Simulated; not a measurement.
# Si2Cu4Mg2Se7, PBE +U: a self-consistent calculation at fixed positions

Program: an electronic-structure code (development build), plane waves with its own PAW datasets. The cell is a crystal's, with a point defect. It was generated, and needn't be a real material.

## Input

Lengths are in Å, energies in eV and positions fractional. Keys for the starting density, mixing and convergence are left out.

```yaml
crystal:
  lattice:
    - [7.894372, -0.002912, 0.009104]
    - [-0.002489, 6.7173, -0.00878]
    - [0.007449, -0.008406, 6.468077]
  atoms:
    - { symbol: Si, position: [0.000879, 0.335461, 0.016446] }
    - { symbol: Si, position: [0.503204, 0.675613, 0.497889] }
    - { symbol: Cu, position: [0.256701, 0.176966, 0.504856], spin: 1.0 }
    - { symbol: Cu, position: [0.243869, 0.824692, 0.997506], spin: 1.0 }
    - { symbol: Cu, position: [0.758854, 0.17475, 0.495799], spin: 1.0 }
    - { symbol: Cu, position: [0.750561, 0.840373, 0.008965], spin: 1.0 }
    - { symbol: Mg, position: [0.012937, 0.643564, 0.498292] }
    - { symbol: Mg, position: [0.503044, 0.340501, 0.005577] }
    - { symbol: Se, position: [0.228572, 0.156917, 0.126276] }
    - { symbol: Se, position: [0.265859, 0.848392, 0.635313] }
    - { symbol: Se, position: [0.780435, 0.138986, 0.12481] }
    - { symbol: Se, position: [0.730553, 0.833624, 0.613224] }
    - { symbol: Se, position: [0.49946, 0.682151, 0.146243] }
    - { symbol: Se, position: [0.991885, 0.655219, 0.096268] }
    - { symbol: Se, position: [0.502854, 0.355301, 0.60621] }
kpoints:
  mp_grid: { grid: [3, 3, 3], shift: [0.0, 0.5, 0.0] }
magnetization:
  spin_polarized: true
scf:
  occupations: { method: fermi_dirac }
hamiltonian:
  pseudopotentials: { kind: paw }
  xc: pbe
  hubbard:
    sites: [{ species: Cu, l: d, u: 3.56, j: 0.51 }]
    projectors: all-electron-ortho-atomic
basis:
  ecutwfc: 420
```

## Result

- Free energy: -69907.0298 eV per cell, -4660.4687 eV per atom (its zero depends on the PAW datasets)
- Energy extrapolated to zero smearing: -69907.0254 eV per cell
- Valence electrons: 216
- k-points at the start of the run: 14
- Spin: collinear, with every site's spin moment under 0.01 μB

Electrons near each atom are the smooth valence density's integral over a sphere (radii in Å: Si 1.40, Cu 1.40, Mg 1.40, Se 1.40). The spheres may overlap, only waves up to 11 Å⁻¹ are summed, and the values aren't ionic charges.

| Atom | Electrons |
|---|---|
| Si 1 | 3.51 |
| Si 2 | 3.68 |
| Cu 3 | 18.48 |
| Cu 4 | 18.72 |
| Cu 5 | 18.42 |
| Cu 6 | 18.87 |
| Mg 7 | 8.83 |
| Mg 8 | 8.99 |
| Se 9 | 15.23 |
| Se 10 | 15.21 |
| Se 11 | 15.37 |
| Se 12 | 15.23 |
| Se 13 | 15.26 |
| Se 14 | 15.31 |
| Se 15 | 15.25 |

Long-wave Fourier components of the smooth valence density, as its integral over the cell times exp(-iG·r), in electrons:

| h k l | d, Å | Re | Im |
|---|---|---|---|
| 1 0 0 | 7.894 | -12.4 | 0.28 |
| 0 1 0 | 6.717 | 30.5 | 13.6 |
| 0 0 1 | 6.468 | 9.32 | -12.4 |
| 1 -1 0 | 5.118 | 7.85 | -11.9 |
| 1 1 0 | 5.114 | 6.43 | 14.9 |
| 1 0 1 | 5.009 | 11.2 | -10.8 |
| 1 0 -1 | 4.997 | 3.95 | 10.4 |
| 0 1 -1 | 4.665 | 8.05 | 33.2 |
| 0 1 1 | 4.653 | -8.09 | 37.9 |
| 1 -1 1 | 4.020 | 13.6 | 6.86 |
| 1 1 -1 | 4.013 | 9.35 | -7.84 |
| 1 1 1 | 4.011 | -4.44 | -0.49 |
| 1 -1 -1 | 4.007 | -12.2 | 7.10 |
| 2 0 0 | 3.947 | -56.0 | 2.06 |

This state isn't known to be the ground state.
